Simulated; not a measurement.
# Ho2BaNiO5, PBE: a self-consistent calculation at fixed positions

Program: an electronic-structure code (development build), plane waves with its own PAW datasets. The cell is disordered. It was generated, and needn't be a real material.

## Input

Lengths are in Å, energies in eV and positions fractional. Keys for the starting density, mixing and convergence are left out.

```yaml
crystal:
  lattice:
    - [5.586284, -0.016381, 0.074261]
    - [0.988765, 5.055651, 0.252642]
    - [0.661289, -0.072067, 4.490456]
  atoms:
    - { symbol: Ho, position: [0.519429, 0.224963, 0.398988] }
    - { symbol: Ho, position: [0.198177, 0.046948, 0.964006] }
    - { symbol: Ba, position: [0.993079, 0.615062, 0.434079] }
    - { symbol: Ni, position: [0.34583, 0.519971, 0.890092] }
    - { symbol: O, position: [0.705701, 0.420717, 0.883189] }
    - { symbol: O, position: [0.370993, 0.817309, 0.369737] }
    - { symbol: O, position: [0.790265, 0.971823, 0.034539] }
    - { symbol: O, position: [0.83544, 0.665755, 0.95924] }
    - { symbol: O, position: [0.585296, 0.628624, 0.16205] }
kpoints:
  mp_grid: { grid: [4, 4, 4], shift: [0.5, 0.0, 0.0] }
magnetization:
  spin_polarized: false
scf:
  occupations: { method: fermi_dirac }
  lower_state_search: "off"
hamiltonian:
  pseudopotentials: { kind: paw }
  xc: pbe
basis:
  ecutwfc: 420
```

## Result

- Free energy: -37249.9441 eV per cell, -4138.8827 eV per atom (its zero depends on the PAW datasets)
- Energy extrapolated to zero smearing: -37249.2691 eV per cell
- Valence electrons: 100
- k-points at the start of the run: 32
- Spin: not polarised

Electrons near each atom are the smooth valence density's integral over a sphere (radii in Å: Ho 1.40, Ba 1.40, Ni 1.38, O 0.95). The spheres may overlap, only waves up to 11 Å⁻¹ are summed, and the values aren't ionic charges.

| Atom | Electrons |
|---|---|
| Ho 1 | 19.13 |
| Ho 2 | 19.13 |
| Ba 3 | 7.62 |
| Ni 4 | 17.85 |
| O 5 | 5.64 |
| O 6 | 5.64 |
| O 7 | 5.61 |
| O 8 | 5.68 |
| O 9 | 5.70 |

Long-wave Fourier components of the smooth valence density, as its integral over the cell times exp(-iG·r), in electrons:

| h k l | d, Å | Re | Im |
|---|---|---|---|
| 1 0 0 | 5.423 | -20.1 | -14.1 |
| 0 1 0 | 5.062 | -5.13 | -4.30 |
| 0 0 1 | 4.480 | 22.7 | -3.09 |
| 1 1 0 | 4.091 | 7.87 | 7.00 |
| 1 0 1 | 3.741 | 17.7 | -1.13 |
| 0 1 1 | 3.409 | -0.82 | -1.24 |
| 1 -1 0 | 3.404 | 11.1 | -17.9 |
| 0 1 -1 | 3.303 | 0.84 | 17.1 |
| 1 1 1 | 3.255 | 10.9 | -10.3 |
| 1 0 -1 | 3.224 | 0.75 | -16.8 |
| 1 1 -1 | 2.831 | 5.90 | -20.5 |
| 1 -1 1 | 2.811 | 17.6 | 15.3 |
| 2 0 0 | 2.712 | -7.08 | 5.65 |
| 1 -1 -1 | 2.619 | 29.8 | 0.07 |

This state isn't known to be the ground state.
